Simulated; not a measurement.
# Cu2O4Rb2, PBE: a self-consistent calculation at fixed positions

Program: an electronic-structure code (development build), plane waves with its own PAW datasets. The cell matches entry 1527506 of the Crystallography Open Database, at 1.018 times its volume per atom.

## Input

Lengths are in Å, energies in eV and positions fractional. Keys for the starting density, mixing and convergence are left out.

```yaml
crystal:
  lattice:
    - [4.808503, 0.0, 0.0]
    - [2.404252, -6.045838, 0.0]
    - [0.0, 0.0, -5.462379]
  atoms:
    - { symbol: Cu, position: [0.0, 0.0, 0.75] }
    - { symbol: Cu, position: [0.0, 0.0, 0.25] }
    - { symbol: O, position: [0.104, 0.792, 0.0] }
    - { symbol: O, position: [0.896, 0.208, 0.5] }
    - { symbol: O, position: [0.896, 0.208, 0.0] }
    - { symbol: O, position: [0.104, 0.792, 0.5] }
    - { symbol: Rb, position: [0.308, 0.384, 0.75] }
    - { symbol: Rb, position: [0.692, 0.616, 0.25] }
kpoints:
  mp_grid: { grid: [4, 3, 4], shift: [0.5, 0.0, 0.5] }
magnetization:
  spin_polarized: false
scf:
  occupations: { method: fermi_dirac }
  lower_state_search: "off"
hamiltonian:
  pseudopotentials: { kind: paw }
  xc: pbe
basis:
  ecutwfc: 420
```

## Result

- Free energy: -22052.8587 eV per cell, -2756.6073 eV per atom (its zero depends on the PAW datasets)
- Energy extrapolated to zero smearing: -22052.8545 eV per cell
- Valence electrons: 80
- k-points at the start of the run: 12
- Spin: not polarised

Electrons near each atom are the smooth valence density's integral over a sphere (radii in Å: Cu 1.40, O 0.95, Rb 1.40). The spheres may overlap, only waves up to 11 Å⁻¹ are summed, and the values aren't ionic charges.

| Atom | Electrons |
|---|---|
| Cu 1 | 19.69 |
| Cu 2 | 19.69 |
| O 3 | 5.60 |
| O 4 | 5.60 |
| O 5 | 5.60 |
| O 6 | 5.60 |
| Rb 7 | 7.50 |
| Rb 8 | 7.50 |

Long-wave Fourier components of the smooth valence density, as its integral over the cell times exp(-iG·r), in electrons:

| h k l | d, Å | Re | Im |
|---|---|---|---|
| 0 1 0 | 6.046 | 30.2 | 0.00 |
| 1 1 0 | 4.468 | 45.7 | 0.00 |
| 1 0 0 | 4.468 | 45.7 | 0.00 |
| 0 1 1 | 4.053 | 7.59 | 0.00 |
| 0 1 -1 | 4.053 | -7.59 | 0.00 |
| 1 0 1 | 3.458 | 9.25 | 0.00 |
| 1 0 -1 | 3.458 | -9.25 | 0.00 |
| 1 1 1 | 3.458 | -9.25 | 0.00 |
| 1 1 -1 | 3.458 | 9.25 | 0.00 |
| 1 2 0 | 3.089 | 29.8 | 0.00 |
| 1 -1 0 | 3.089 | 29.8 | 0.00 |
| 0 2 0 | 3.023 | 14.0 | 0.00 |
| 0 0 2 | 2.731 | -18.0 | 0.00 |
| 1 -1 1 | 2.689 | -3.32 | 0.00 |

This state isn't known to be the ground state.
